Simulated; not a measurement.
# Bi4Pr2Au2, r2SCAN: a self-consistent calculation at fixed positions

Program: an electronic-structure code (development build), plane waves with its own PAW datasets. The cell is strained, with displaced atoms. It was generated, and needn't be a real material.

## Input

Lengths are in Å, energies in eV and positions fractional. Keys for the starting density, mixing and convergence are left out.

```yaml
crystal:
  lattice:
    - [4.458399, -0.136233, -0.034628]
    - [-0.136233, 4.599891, 0.029391]
    - [-0.073911, 0.062734, 9.603173]
  atoms:
    - { symbol: Bi, position: [0.242107, 0.256101, 0.800372] }
    - { symbol: Bi, position: [0.755561, 0.757909, 0.172406] }
    - { symbol: Pr, position: [0.753, 0.762897, 0.748951] }
    - { symbol: Pr, position: [0.281648, 0.26738, 0.207101] }
    - { symbol: Bi, position: [0.769793, 0.268116, 0.499431] }
    - { symbol: Bi, position: [0.229526, 0.763461, 0.479801] }
    - { symbol: Au, position: [0.738238, 0.260303, 0.974375] }
    - { symbol: Au, position: [0.232851, 0.754747, 0.005085] }
kpoints:
  mp_grid: { grid: [4, 4, 2], shift: [0.0, 0.0, 0.0] }
magnetization:
  spin_polarized: false
scf:
  occupations: { method: cold, width: 0.2222 }
  lower_state_search: standard
hamiltonian:
  pseudopotentials: { kind: paw }
  xc: r2scan
basis:
  ecutwfc: 500
```

## Result

- Free energy: -89870.0647 eV per cell, -11233.7581 eV per atom (its zero depends on the PAW datasets)
- Energy extrapolated to zero smearing: -89870.0027 eV per cell
- Valence electrons: 124
- k-points at the start of the run: 20
- Spin: not polarised

Electrons near each atom are the smooth valence density's integral over a sphere (radii in Å: Bi 1.40, Pr 1.40, Au 1.40). The spheres may overlap, only waves up to 11 Å⁻¹ are summed, and the values aren't ionic charges.

| Atom | Electrons |
|---|---|
| Bi 1 | 13.05 |
| Bi 2 | 13.07 |
| Pr 3 | 10.47 |
| Pr 4 | 10.49 |
| Bi 5 | 12.94 |
| Bi 6 | 12.94 |
| Au 7 | 18.03 |
| Au 8 | 18.05 |

Long-wave Fourier components of the smooth valence density, as its integral over the cell times exp(-iG·r), in electrons:

| h k l | d, Å | Re | Im |
|---|---|---|---|
| 0 0 1 | 9.602 | 22.0 | 1.86 |
| 0 0 2 | 4.801 | 20.5 | -0.58 |
| 0 1 0 | 4.593 | -0.98 | 0.07 |
| 1 0 0 | 4.452 | 2.64 | 0.24 |
| 0 1 1 | 4.163 | 7.24 | 0.08 |
| 0 1 -1 | 4.124 | -7.86 | -0.68 |
| 1 0 -1 | 4.062 | -1.74 | -2.18 |
| 1 0 1 | 4.016 | -2.56 | 0.72 |
| 0 1 2 | 3.339 | 11.5 | 1.33 |
| 0 1 -2 | 3.299 | -12.5 | 1.92 |
| 1 -1 0 | 3.297 | -12.4 | -4.56 |
| 1 0 -2 | 3.289 | -3.44 | 0.25 |
| 1 0 2 | 3.240 | 9.37 | 1.37 |
| 0 0 3 | 3.201 | -12.6 | -4.62 |

This state isn't known to be the ground state.
